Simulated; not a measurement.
# Cl6Al2CeBr, a composed functional: a self-consistent calculation at fixed positions

Program: an electronic-structure code (development build), plane waves with its own PAW datasets. The cell is a crystal's, with a point defect. It was generated, and needn't be a real material.

## Input

Lengths are in Å, energies in eV and positions fractional. Keys for the starting density, mixing and convergence are left out.

```yaml
crystal:
  lattice:
    - [7.075736, 0.008124, 0.011991]
    - [-3.530833, 6.09418, -0.008646]
    - [0.009686, -0.002472, 5.704849]
  atoms:
    - { symbol: Cl, position: [0.160238, 0.828734, 0.257805] }
    - { symbol: Cl, position: [0.183817, 0.350321, 0.264459] }
    - { symbol: Cl, position: [0.647407, 0.820447, 0.271409] }
    - { symbol: Cl, position: [0.841279, 0.177083, 0.746332] }
    - { symbol: Cl, position: [0.332847, 0.164066, 0.747286] }
    - { symbol: Cl, position: [0.831933, 0.657468, 0.745086] }
    - { symbol: Al, position: [0.320261, 0.661747, 0.253318] }
    - { symbol: Al, position: [0.657765, 0.33835, 0.750407] }
    - { symbol: Ce, position: [0.991323, 0.005645, 0.005428] }
    - { symbol: Br, position: [0.384348, 0.793816, 0.732627] }
kpoints:
  mp_grid: { grid: [3, 3, 3], shift: [0.5, 0.0, 0.0] }
magnetization:
  spin_polarized: false
scf:
  occupations: { method: fermi_dirac, width: 0.0748 }
  lower_state_search: "off"
hamiltonian:
  pseudopotentials: { kind: paw }
  xc: { exchange: slater, correlation: lda }
basis:
  ecutwfc: 420
```

## Result

- Free energy: -16389.0192 eV per cell, -1638.9019 eV per atom (its zero depends on the PAW datasets)
- Energy extrapolated to zero smearing: -16388.8772 eV per cell
- Valence electrons: 67
- k-points at the start of the run: 14
- Spin: not polarised

Electrons near each atom are the smooth valence density's integral over a sphere (radii in Å: Cl 1.28, Al 1.40, Ce 1.40, Br 1.40). The spheres may overlap, only waves up to 11 Å⁻¹ are summed, and the values aren't ionic charges.

| Atom | Electrons |
|---|---|
| Cl 1 | 6.41 |
| Cl 2 | 6.44 |
| Cl 3 | 6.39 |
| Cl 4 | 6.39 |
| Cl 5 | 6.43 |
| Cl 6 | 6.41 |
| Al 7 | 3.42 |
| Al 8 | 3.18 |
| Ce 9 | 9.72 |
| Br 10 | 6.12 |

Long-wave Fourier components of the smooth valence density, as its integral over the cell times exp(-iG·r), in electrons:

| h k l | d, Å | Re | Im |
|---|---|---|---|
| 1 0 0 | 6.126 | 8.16 | -4.11 |
| 1 -1 0 | 6.114 | 7.81 | 3.63 |
| 0 1 0 | 6.098 | 13.0 | 5.53 |
| 0 0 1 | 5.705 | 6.25 | 5.43 |
| 1 0 1 | 4.180 | -0.32 | -2.07 |
| 1 -1 1 | 4.178 | 15.2 | -4.34 |
| 1 0 -1 | 4.170 | 15.2 | 3.38 |
| 0 1 -1 | 4.168 | -0.07 | -2.54 |
| 0 1 1 | 4.164 | 13.6 | 0.25 |
| 1 -1 -1 | 4.164 | -1.18 | 3.72 |
| 2 -1 0 | 3.538 | 2.66 | 0.31 |
| 1 1 0 | 3.529 | 0.84 | -3.65 |
| 1 -2 0 | 3.522 | 0.13 | 3.86 |
| 2 0 0 | 3.063 | -5.41 | 3.46 |

This state isn't known to be the ground state.
